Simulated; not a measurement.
# F6Li2ZrSb3Pr2Ag, r2SCAN: a self-consistent calculation at fixed positions

Program: an electronic-structure code (development build), plane waves with its own PAW datasets. The cell is a stack of two films. It was generated, and needn't be a real material.

## Input

Lengths are in Å, energies in eV and positions fractional. Keys for the starting density, mixing and convergence are left out.

```yaml
crystal:
  lattice:
    - [9.631768, 0.326552, -0.176418]
    - [0.153756, 4.34521, -0.055028]
    - [-0.136177, -0.090212, 7.378307]
  atoms:
    - { symbol: F, position: [0.003709, 0.196158, 0.263391] }
    - { symbol: F, position: [0.343008, 0.184595, 0.272301] }
    - { symbol: F, position: [0.677472, 0.217304, 0.263129] }
    - { symbol: F, position: [0.992138, 0.754755, 0.051047] }
    - { symbol: F, position: [0.341052, 0.74086, 0.078476] }
    - { symbol: F, position: [0.680868, 0.732215, 0.057231] }
    - { symbol: Li, position: [0.822296, 0.465596, 0.159766] }
    - { symbol: Li, position: [0.48885, 0.461127, 0.155682] }
    - { symbol: Zr, position: [0.15199, 0.971902, 0.1618] }
    - { symbol: Sb, position: [0.780737, 0.643772, 0.458865] }
    - { symbol: Sb, position: [0.877, 0.155495, 0.871097] }
    - { symbol: Pr, position: [0.060527, 0.669833, 0.655669] }
    - { symbol: Pr, position: [0.583168, 0.15004, 0.66096] }
    - { symbol: Sb, position: [0.280624, 0.166099, 0.790702] }
    - { symbol: Ag, position: [0.364149, 0.668113, 0.518099] }
kpoints:
  mp_grid: { grid: [2, 4, 3], shift: [0.0, 0.0, 0.5] }
magnetization:
  spin_polarized: false
scf:
  occupations: { method: fermi_dirac, width: 0.0703 }
  lower_state_search: standard
hamiltonian:
  pseudopotentials: { kind: paw }
  xc: r2scan
basis:
  ecutwfc: 500
```

## Result

- Free energy: -50467.5413 eV per cell, -3364.5028 eV per atom (its zero depends on the PAW datasets)
- Energy extrapolated to zero smearing: -50467.3378 eV per cell
- Valence electrons: 150
- k-points at the start of the run: 14
- Spin: not polarised

Electrons near each atom are the smooth valence density's integral over a sphere (radii in Å: F 0.96, Li 1.40, Zr 1.40, Sb 1.40, Pr 1.40, Ag 1.40). The spheres may overlap, only waves up to 11 Å⁻¹ are summed, and the values aren't ionic charges.

| Atom | Electrons |
|---|---|
| F 1 | 6.81 |
| F 2 | 6.70 |
| F 3 | 6.66 |
| F 4 | 6.76 |
| F 5 | 6.74 |
| F 6 | 6.67 |
| Li 7 | 3.49 |
| Li 8 | 2.84 |
| Zr 9 | 10.27 |
| Sb 10 | 13.06 |
| Sb 11 | 13.09 |
| Pr 12 | 10.41 |
| Pr 13 | 10.33 |
| Sb 14 | 13.18 |
| Ag 15 | 17.99 |

Long-wave Fourier components of the smooth valence density, as its integral over the cell times exp(-iG·r), in electrons:

| h k l | d, Å | Re | Im |
|---|---|---|---|
| 1 0 0 | 9.610 | 3.84 | -7.78 |
| 0 0 1 | 7.373 | -4.77 | -1.21 |
| 1 0 -1 | 5.952 | 12.0 | 1.37 |
| 1 0 1 | 5.752 | 20.7 | 1.43 |
| 2 0 0 | 4.805 | -15.9 | 19.2 |
| 0 1 0 | 4.337 | 7.00 | 5.13 |
| 2 0 -1 | 4.092 | 8.47 | -8.63 |
| 1 1 0 | 4.058 | 11.0 | -6.42 |
| 2 0 1 | 3.962 | -2.04 | -2.86 |
| 1 -1 0 | 3.855 | 0.45 | -8.51 |
| 0 1 -1 | 3.776 | 13.0 | -13.8 |
| 0 1 1 | 3.701 | 23.9 | -7.63 |
| 0 0 2 | 3.687 | -2.32 | -15.2 |
| 1 1 -1 | 3.612 | 18.0 | 0.40 |

This state isn't known to be the ground state.
